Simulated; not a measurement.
# Li2SN2, r2SCAN: a self-consistent calculation at fixed positions

Program: an electronic-structure code (development build), plane waves with its own PAW datasets. The cell is a known structure type with other elements put in, at an estimated volume. It was generated, and needn't be a real material.

## Input

Lengths are in Å, energies in eV and positions fractional. Keys for the starting density, mixing and convergence are left out.

```yaml
crystal:
  lattice:
    - [1.70552, 2.954046, 0.0]
    - [-1.70552, 2.954046, 0.0]
    - [0.0, 0.0, 6.067016]
  atoms:
    - { symbol: Li, position: [0.6667, 0.6666, 0.2793] }
    - { symbol: Li, position: [0.3333, 0.3334, 0.7207] }
    - { symbol: S, position: [0.0, 0.0, 0.0] }
    - { symbol: "N", position: [0.6667, 0.6666, 0.6287] }
    - { symbol: "N", position: [0.3333, 0.3334, 0.3713] }
kpoints:
  mp_grid: { grid: [6, 6, 3], shift: [0.0, 0.0, 0.5] }
magnetization:
  spin_polarized: false
scf:
  occupations: { method: methfessel_paxton, width: 0.0161 }
  lower_state_search: "off"
hamiltonian:
  pseudopotentials: { kind: paw }
  xc: r2scan
basis:
  ecutwfc: 500
```

## Result

- Free energy: -2079.8759 eV per cell, -415.9752 eV per atom (its zero depends on the PAW datasets)
- Energy extrapolated to zero smearing: -2079.8759 eV per cell
- Valence electrons: 22
- k-points at the start of the run: 34
- Spin: not polarised

Electrons near each atom are the smooth valence density's integral over a sphere (radii in Å: Li 1.40, S 1.32, N 1.02). The spheres may overlap, only waves up to 11 Å⁻¹ are summed, and the values aren't ionic charges.

| Atom | Electrons |
|---|---|
| Li 1 | 3.41 |
| Li 2 | 3.41 |
| S 3 | 4.99 |
| N 4 | 4.28 |
| N 5 | 4.28 |

Long-wave Fourier components of the smooth valence density, as its integral over the cell times exp(-iG·r), in electrons:

| h k l | d, Å | Re | Im |
|---|---|---|---|
| 0 0 1 | 6.067 | -2.32 | 0.00 |
| 0 0 2 | 3.034 | -1.19 | 0.00 |
| 0 1 0 | 2.954 | -2.58 | 0.00 |
| 1 0 0 | 2.954 | -2.57 | 0.00 |
| 1 1 0 | 2.954 | -2.57 | 0.00 |
| 0 1 1 | 2.656 | 3.63 | 0.00 |
| 0 1 -1 | 2.656 | 4.92 | 0.00 |
| 1 0 1 | 2.656 | 3.63 | 0.00 |
| 1 0 -1 | 2.656 | 4.91 | 0.00 |
| 1 1 1 | 2.656 | 4.91 | 0.00 |
| 1 1 -1 | 2.656 | 3.63 | 0.00 |
| 0 1 2 | 2.116 | 5.22 | 0.00 |
| 0 1 -2 | 2.116 | -0.11 | 0.00 |
| 1 0 2 | 2.116 | 5.22 | 0.00 |

This state isn't known to be the ground state.
